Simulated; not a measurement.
# Cr2F6Rb2, PBE +U: a self-consistent calculation at fixed positions

Program: an electronic-structure code (development build), plane waves with its own PAW datasets. The cell is a known structure type with other elements put in, at an estimated volume. It was generated, and needn't be a real material.

## Input

Lengths are in Å, energies in eV and positions fractional. Keys for the starting density, mixing and convergence are left out.

```yaml
crystal:
  lattice:
    - [4.31006381, 0.0, 0.0]
    - [0.0, 4.31006381, 0.0]
    - [0.0, 0.0, 8.62012763]
  symmetry: { detect: false, time_reversal: true }
  atoms:
    - { symbol: Cr, position: [0.0, 0.0, 0.0], spin: 4.0 }
    - { symbol: Cr, position: [0.0, 0.0, 0.5], spin: 4.0 }
    - { symbol: F, position: [0.5, 0.0, 0.0] }
    - { symbol: F, position: [0.5, 0.0, 0.5] }
    - { symbol: F, position: [0.0, 0.5, 0.0] }
    - { symbol: F, position: [0.0, 0.5, 0.5] }
    - { symbol: F, position: [0.0, 0.0, 0.25] }
    - { symbol: F, position: [0.0, 0.0, 0.75] }
    - { symbol: Rb, position: [0.5, 0.5, 0.25] }
    - { symbol: Rb, position: [0.5, 0.5, 0.75] }
kpoints:
  mp_grid: { grid: [4, 4, 2], shift: [0.0, 0.0, 0.5] }
magnetization:
  spin_polarized: true
scf:
  occupations: { method: fermi_dirac, width: 0.0463 }
hamiltonian:
  pseudopotentials: { kind: paw }
  xc: pbe
  hubbard:
    projectors: all-electron-ortho-atomic
    sites: [{ species: Cr, l: d, u_eff: 3.51 }]
basis:
  ecutwfc: 420
```

## Result

- Free energy: -18145.9904 eV per cell, -1814.5990 eV per atom (its zero depends on the PAW datasets)
- Energy extrapolated to zero smearing: -18145.9889 eV per cell
- Valence electrons: 88
- k-points at the start of the run: 16
- Spin: collinear
- Total spin moment of the cell: about 8.0 μB

Electrons near each atom are the smooth valence density's integral over a sphere (radii in Å: Cr 1.40, F 0.96, Rb 1.40). The spheres may overlap, only waves up to 11 Å⁻¹ are summed, and the values aren't ionic charges. The spin moments are the program's own, from other spheres that don't overlap.

| Atom | Electrons | Spin moment, μB |
|---|---|---|
| Cr 1 | 12.97 | 3.32 |
| Cr 2 | 12.98 | 3.29 |
| F 3 | 6.71 | 0.00 |
| F 4 | 6.71 | 0.03 |
| F 5 | 6.71 | 0.00 |
| F 6 | 6.71 | 0.03 |
| F 7 | 6.71 | 0.01 |
| F 8 | 6.71 | 0.01 |
| Rb 9 | 7.47 | 0.00 |
| Rb 10 | 7.47 | 0.00 |

Long-wave Fourier components of the smooth valence density, as the integral over the cell of the density times exp(-iG·r), in electrons:

| h k l | d, Å | Re | Im |
|---|---|---|---|
| 0 0 1 | 8.620 | -0.05 | 0.00 |
| 0 0 2 | 4.310 | 22.9 | 0.00 |
| 0 1 0 | 4.310 | 22.9 | 0.00 |
| 1 0 0 | 4.310 | 22.9 | 0.00 |
| 0 1 2 | 3.048 | 16.2 | 0.00 |
| 0 1 -2 | 3.048 | 16.2 | 0.00 |
| 1 0 2 | 3.048 | 16.2 | 0.00 |
| 1 0 -2 | 3.048 | 16.2 | 0.00 |
| 1 1 0 | 3.048 | 16.2 | 0.00 |
| 1 -1 0 | 3.048 | 16.2 | 0.00 |
| 0 0 3 | 2.873 | -0.17 | 0.00 |
| 1 1 1 | 2.873 | 0.09 | 0.00 |
| 1 1 -1 | 2.873 | 0.09 | 0.00 |
| 1 -1 1 | 2.873 | 0.09 | 0.00 |

This state isn't known to be the ground state.
